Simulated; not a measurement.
# Hg2S2GeLiAl, a composed functional: a self-consistent calculation at fixed positions

Program: an electronic-structure code (development build), plane waves with its own PAW datasets. The cell is a stack of two films. It was generated, and needn't be a real material.

## Input

Lengths are in Å, energies in eV and positions fractional. Keys for the starting density, mixing and convergence are left out.

```yaml
crystal:
  lattice:
    - [4.21694, -0.048739, -0.032386]
    - [2.06626, 3.601055, 0.007917]
    - [-0.082017, 0.070504, 10.623155]
  atoms:
    - { symbol: Hg, position: [0.603507, 0.523123, 0.1049] }
    - { symbol: Hg, position: [0.919847, 0.84695, 0.420246] }
    - { symbol: S, position: [0.90424, 0.857521, 0.18005] }
    - { symbol: S, position: [0.284558, 0.174624, 0.494248] }
    - { symbol: Ge, position: [0.185566, 0.165394, 0.944813] }
    - { symbol: Li, position: [0.17913, 0.125828, 0.71412] }
    - { symbol: Al, position: [0.90778, 0.776406, 0.835218] }
kpoints:
  mp_grid: { grid: [5, 5, 2], shift: [0.0, 0.0, 0.5] }
magnetization:
  spin_polarized: false
scf:
  occupations: { method: fermi_dirac, width: 0.0267 }
  lower_state_search: "off"
hamiltonian:
  pseudopotentials: { kind: paw }
  xc: { exchange: r2scan, correlation: pbesol }
basis:
  ecutwfc: 500
```

## Result

- Free energy: -34557.0612 eV per cell, -4936.7230 eV per atom (its zero depends on the PAW datasets)
- Energy extrapolated to zero smearing: -34557.0570 eV per cell
- Valence electrons: 72
- k-points at the start of the run: 25
- Spin: not polarised

Electrons near each atom are the smooth valence density's integral over a sphere (radii in Å: Hg 1.40, S 1.32, Ge 1.40, Li 1.40, Al 1.40). The spheres may overlap, only waves up to 11 Å⁻¹ are summed, and the values aren't ionic charges.

| Atom | Electrons |
|---|---|
| Hg 1 | 18.60 |
| Hg 2 | 18.59 |
| S 3 | 5.41 |
| S 4 | 5.36 |
| Ge 5 | 12.97 |
| Li 6 | 2.83 |
| Al 7 | 1.92 |

Long-wave Fourier components of the smooth valence density, as its integral over the cell times exp(-iG·r), in electrons:

| h k l | d, Å | Re | Im |
|---|---|---|---|
| 0 0 1 | 10.621 | 8.47 | -16.6 |
| 0 0 2 | 5.311 | 21.5 | 3.03 |
| 1 0 0 | 3.681 | 9.20 | 2.87 |
| 0 1 0 | 3.624 | 4.75 | 3.51 |
| 1 1 0 | 3.608 | 0.96 | -3.20 |
| 0 0 3 | 3.541 | -7.48 | -18.8 |
| 1 0 -1 | 3.500 | -28.3 | -4.96 |
| 1 0 1 | 3.457 | 1.13 | -2.34 |
| 0 1 1 | 3.444 | -0.98 | -6.22 |
| 1 1 -1 | 3.423 | -3.74 | -15.0 |
| 0 1 -1 | 3.417 | -26.3 | -18.0 |
| 1 1 1 | 3.410 | 11.3 | -34.4 |
| 1 0 -2 | 3.054 | -4.99 | -23.8 |
| 0 1 2 | 3.012 | 2.71 | 16.4 |

This state isn't known to be the ground state.
